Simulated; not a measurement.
# RhAu2, PBE with spin-orbit coupling: a self-consistent calculation at fixed positions

Program: an electronic-structure code (development build), plane waves with its own PAW datasets. The cell is a known structure type with other elements put in, at an estimated volume. It was generated, and needn't be a real material.

## Input

Lengths are in Å, energies in eV and positions fractional. Keys for the starting density, mixing and convergence are left out.

```yaml
crystal:
  lattice:
    - [4.135886, 0.0, 0.0]
    - [0.0, 4.135886, 0.0]
    - [0.0, 0.0, 2.724541]
  atoms:
    - { symbol: Rh, position: [0.0, 0.0, 0.0] }
    - { symbol: Au, position: [0.0, 0.5, 0.5] }
    - { symbol: Au, position: [0.5, 0.0, 0.5] }
kpoints:
  mp_grid: { grid: [4, 4, 7], shift: [0.0, 0.0, 0.5] }
magnetization:
  noncollinear: true
  spin_orbit: true
scf:
  occupations: { method: fermi_dirac }
hamiltonian:
  pseudopotentials: { kind: paw_fr }
  xc: pbe
basis:
  ecutwfc: 420
```

## Result

- Free energy: -32775.7333 eV per cell, -10925.2444 eV per atom (its zero depends on the PAW datasets)
- Energy extrapolated to zero smearing: -32775.6991 eV per cell
- Valence electrons: 55
- k-points at the start of the run: 24
- Spin: spinor wavefunctions, with every site's spin moment under 0.01 μB

Electrons near each atom are the smooth valence density's integral over a sphere (radii in Å: Rh 1.40, Au 1.40). The spheres may overlap, only waves up to 11 Å⁻¹ are summed, and the values aren't ionic charges.

| Atom | Electrons |
|---|---|
| Rh 1 | 17.14 |
| Au 2 | 18.29 |
| Au 3 | 18.29 |

Long-wave Fourier components of the smooth valence density, as its integral over the cell times exp(-iG·r), in electrons:

| h k l | d, Å | Re | Im |
|---|---|---|---|
| 0 1 0 | 4.136 | 13.1 | 0.00 |
| 1 0 0 | 4.136 | 13.1 | 0.00 |
| 1 1 0 | 2.925 | -12.3 | 0.00 |
| 1 -1 0 | 2.925 | -12.3 | 0.00 |
| 0 0 1 | 2.724 | -11.5 | 0.00 |
| 0 1 1 | 2.275 | 8.03 | 0.00 |
| 0 1 -1 | 2.275 | 8.03 | 0.00 |
| 1 0 1 | 2.275 | 8.03 | 0.00 |
| 1 0 -1 | 2.275 | 8.03 | 0.00 |
| 0 2 0 | 2.068 | 21.8 | 0.00 |
| 2 0 0 | 2.068 | 21.8 | 0.00 |
| 1 1 1 | 1.994 | 20.7 | 0.00 |
| 1 1 -1 | 1.994 | 20.7 | 0.00 |
| 1 -1 1 | 1.994 | 20.7 | 0.00 |

This state isn't known to be the ground state.
